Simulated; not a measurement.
# O6HfNa2H6, PBE: a self-consistent calculation at fixed positions

Program: an electronic-structure code (development build), plane waves with its own PAW datasets. The cell is strained, with displaced atoms. It was generated, and needn't be a real material.

## Input

Lengths are in Å, energies in eV and positions fractional. Keys for the starting density, mixing and convergence are left out.

```yaml
crystal:
  lattice:
    - [3.020509, 1.750196, 4.807121]
    - [-2.920883, 1.554534, 4.815574]
    - [-0.119635, -3.303911, 4.811048]
  atoms:
    - { symbol: O, position: [0.595488, 0.866188, 0.289313] }
    - { symbol: O, position: [0.291554, 0.596887, 0.874137] }
    - { symbol: O, position: [0.864519, 0.279309, 0.577078] }
    - { symbol: O, position: [0.40989, 0.134087, 0.725181] }
    - { symbol: O, position: [0.727565, 0.375451, 0.139846] }
    - { symbol: O, position: [0.144554, 0.690346, 0.388795] }
    - { symbol: Hf, position: [0.479524, 0.512896, 0.513133] }
    - { symbol: Na, position: [0.823138, 0.826731, 0.86411] }
    - { symbol: Na, position: [0.198818, 0.144329, 0.182303] }
    - { symbol: H, position: [0.666261, 0.926226, 0.373151] }
    - { symbol: H, position: [0.361281, 0.634217, 0.942565] }
    - { symbol: H, position: [0.961479, 0.373969, 0.614807] }
    - { symbol: H, position: [0.345234, 0.121539, 0.609676] }
    - { symbol: H, position: [0.657585, 0.351703, 0.053396] }
    - { symbol: H, position: [0.037133, 0.634559, 0.353077] }
kpoints:
  mp_grid: { grid: [4, 4, 4], shift: [0.5, 0.0, 0.0] }
magnetization:
  spin_polarized: false
scf:
  occupations: { method: fermi_dirac }
  lower_state_search: "off"
hamiltonian:
  pseudopotentials: { kind: paw }
  xc: pbe
basis:
  ecutwfc: 420
```

## Result

- Free energy: -22201.6999 eV per cell, -1480.1133 eV per atom (its zero depends on the PAW datasets)
- Energy extrapolated to zero smearing: -22201.6999 eV per cell
- Valence electrons: 86
- k-points at the start of the run: 32
- Spin: not polarised

Electrons near each atom are the smooth valence density's integral over a sphere (radii in Å: O 0.95, Hf 1.40, Na 1.40, H 0.66). The spheres may overlap, only waves up to 11 Å⁻¹ are summed, and the values aren't ionic charges.

| Atom | Electrons |
|---|---|
| O 1 | 5.87 |
| O 2 | 6.02 |
| O 3 | 5.75 |
| O 4 | 5.91 |
| O 5 | 5.92 |
| O 6 | 5.88 |
| Hf 7 | 24.48 |
| Na 8 | 8.43 |
| Na 9 | 8.46 |
| H 10 | 0.88 |
| H 11 | 1.42 |
| H 12 | 0.75 |
| H 13 | 1.05 |
| H 14 | 1.31 |
| H 15 | 1.01 |

Long-wave Fourier components of the smooth valence density, as its integral over the cell times exp(-iG·r), in electrons:

| h k l | d, Å | Re | Im |
|---|---|---|---|
| 1 0 0 | 4.926 | -20.2 | -2.97 |
| 1 1 1 | 4.811 | -32.9 | 2.55 |
| 0 1 0 | 4.680 | -17.7 | 1.18 |
| 0 0 1 | 4.680 | -17.4 | -0.78 |
| 0 1 1 | 4.247 | 17.8 | -2.04 |
| 1 1 0 | 4.081 | 15.4 | 1.73 |
| 1 0 1 | 4.074 | 15.4 | 0.77 |
| 2 1 1 | 2.970 | 9.69 | 1.36 |
| 1 0 -1 | 2.969 | 16.4 | 4.93 |
| 1 -1 0 | 2.966 | 15.0 | 3.19 |
| 1 2 1 | 2.918 | 4.39 | 0.36 |
| 1 1 2 | 2.915 | 7.71 | -2.24 |
| 0 1 -1 | 2.804 | 17.5 | 2.86 |
| 1 -1 -1 | 2.581 | -3.26 | -7.06 |

This state isn't known to be the ground state.
